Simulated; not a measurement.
# TiCs2Cl6, a composed functional: a self-consistent calculation at fixed positions

Program: an electronic-structure code (development build), plane waves with its own PAW datasets. The cell is strained, with displaced atoms. It was generated, and needn't be a real material.

## Input

Lengths are in Å, energies in eV and positions fractional. Keys for the starting density, mixing and convergence are left out.

```yaml
crystal:
  lattice:
    - [-0.061332, 5.192823, 5.08089]
    - [4.949727, -0.007873, 5.027431]
    - [5.038698, 5.228335, -0.096844]
  atoms:
    - { symbol: Ti, position: [0.006175, 0.01824, 0.9913] }
    - { symbol: Cs, position: [0.273953, 0.224035, 0.253968] }
    - { symbol: Cs, position: [0.763109, 0.702819, 0.801473] }
    - { symbol: Cl, position: [0.75556, 0.201647, 0.230148] }
    - { symbol: Cl, position: [0.228616, 0.779505, 0.20499] }
    - { symbol: Cl, position: [0.234576, 0.750088, 0.766319] }
    - { symbol: Cl, position: [0.787271, 0.195473, 0.792769] }
    - { symbol: Cl, position: [0.243166, 0.219795, 0.764977] }
    - { symbol: Cl, position: [0.72358, 0.784315, 0.22869] }
kpoints:
  mp_grid: { grid: [3, 3, 3], shift: [0.0, 0.0, 0.5] }
magnetization:
  spin_polarized: false
scf:
  occupations: { method: fermi_dirac }
  lower_state_search: "off"
hamiltonian:
  pseudopotentials: { kind: paw }
  xc: { exchange: b88, correlation: pbe }
basis:
  ecutwfc: 420
```

## Result

- Free energy: -20408.4063 eV per cell, -2267.6007 eV per atom (its zero depends on the PAW datasets)
- Energy extrapolated to zero smearing: -20408.4062 eV per cell
- Valence electrons: 72
- k-points at the start of the run: 14
- Spin: not polarised

Electrons near each atom are the smooth valence density's integral over a sphere (radii in Å: Ti 1.40, Cs 1.40, Cl 1.28). The spheres may overlap, only waves up to 11 Å⁻¹ are summed, and the values aren't ionic charges.

| Atom | Electrons |
|---|---|
| Ti 1 | 11.35 |
| Cs 2 | 6.70 |
| Cs 3 | 6.71 |
| Cl 4 | 6.31 |
| Cl 5 | 6.27 |
| Cl 6 | 6.22 |
| Cl 7 | 6.31 |
| Cl 8 | 6.26 |
| Cl 9 | 6.22 |

Long-wave Fourier components of the smooth valence density, as the integral over the cell of the density times exp(-iG·r), in electrons:

| h k l | d, Å | Re | Im |
|---|---|---|---|
| 0 0 1 | 5.989 | 18.0 | 0.25 |
| 1 0 0 | 5.935 | 11.9 | -0.49 |
| 0 1 0 | 5.849 | 16.4 | -0.61 |
| 1 1 1 | 5.837 | 14.3 | -0.16 |
| 1 0 1 | 5.214 | 10.6 | 5.87 |
| 1 1 0 | 5.101 | 8.82 | -1.53 |
| 0 1 1 | 5.023 | 9.48 | -1.95 |
| 0 1 -1 | 3.662 | 8.35 | 2.80 |
| 1 0 -1 | 3.633 | 7.49 | -1.72 |
| 2 1 1 | 3.631 | 7.91 | -2.46 |
| 1 1 2 | 3.627 | 8.72 | -3.13 |
| 1 -1 0 | 3.608 | 7.91 | 0.89 |
| 1 2 1 | 3.527 | 8.24 | -2.98 |
| 1 0 2 | 3.148 | 4.10 | 1.87 |

This state isn't known to be the ground state.
